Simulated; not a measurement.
# MnCl2, a composed functional: a self-consistent calculation at fixed positions

Program: an electronic-structure code (development build), plane waves with its own PAW datasets. The cell matches entry 9009130 of the Crystallography Open Database, at 0.976 times its volume per atom.

## Input

Lengths are in Å, energies in eV and positions fractional. Keys for the starting density, mixing and convergence are left out.

```yaml
crystal:
  lattice:
    - [1.82779467, 1.05528117, 5.7752857]
    - [-1.82779467, 1.05528117, 5.7752857]
    - [0.0, -2.11055243, 5.7752857]
  atoms:
    - { symbol: Mn, position: [0.0, 0.0, 0.0], spin: 4.5 }
    - { symbol: Cl, position: [0.25, 0.25, 0.25], spin: 0.0 }
    - { symbol: Cl, position: [0.75, 0.75, 0.75], spin: 0.0 }
kpoints:
  mp_grid: { grid: [4, 4, 4], shift: [0, 0, 0] }
magnetization:
  spin_polarized: true
scf:
  occupations: { method: cold, width: 0.0281 }
hamiltonian:
  pseudopotentials: { kind: paw }
  xc:
    exchange: pbe
    correlation: pbe
    exx: { coeff: 0.47, omega: 0.326 }
basis:
  ecutwfc: 420
```

## Result

The hybrid ran on the mesh above. Its free energy and density were then corrected to a 6×6×6 mesh, by adding the change that a PBE run showed between the two meshes.

- Free energy: -6064.7032 eV per cell, -2021.5677 eV per atom (its zero depends on the PAW datasets)
- Valence electrons: 29
- k-points at the start of the run: 13
- Spin: collinear
- Total spin moment of the cell: about 5.0 μB

Electrons near each atom are the smooth valence density's integral over a sphere (radii in Å: Mn 1.40, Cl 1.28). The spheres may overlap, only waves up to 11 Å⁻¹ are summed, and the values aren't ionic charges. The spin moments are the program's own, from other spheres that don't overlap.

| Atom | Electrons | Spin moment, μB |
|---|---|---|
| Mn 1 | 13.79 | 4.58 |
| Cl 2 | 6.29 | 0.07 |
| Cl 3 | 6.29 | 0.07 |

Long-wave Fourier components of the smooth valence density, as its integral over the cell times exp(-iG·r), in electrons:

| h k l | d, Å | Re | Im |
|---|---|---|---|
| 1 1 1 | 5.775 | 13.1 | 0.00 |
| 0 0 1 | 3.114 | 10.5 | 0.00 |
| 0 1 0 | 3.114 | 10.5 | 0.00 |
| 1 0 0 | 3.114 | 10.5 | 0.00 |
| 0 1 1 | 2.974 | 3.26 | 0.00 |
| 1 0 1 | 2.974 | 3.26 | 0.00 |
| 1 1 0 | 2.974 | 3.26 | 0.00 |
| 2 2 2 | 2.888 | 3.46 | 0.00 |
| 1 1 2 | 2.556 | 14.7 | 0.00 |
| 1 2 1 | 2.556 | 14.7 | 0.00 |
| 2 1 1 | 2.556 | 14.7 | 0.00 |
| 1 2 2 | 2.337 | 8.62 | 0.00 |
| 2 1 2 | 2.337 | 8.62 | 0.00 |
| 2 2 1 | 2.337 | 8.62 | 0.00 |

This state isn't known to be the ground state.
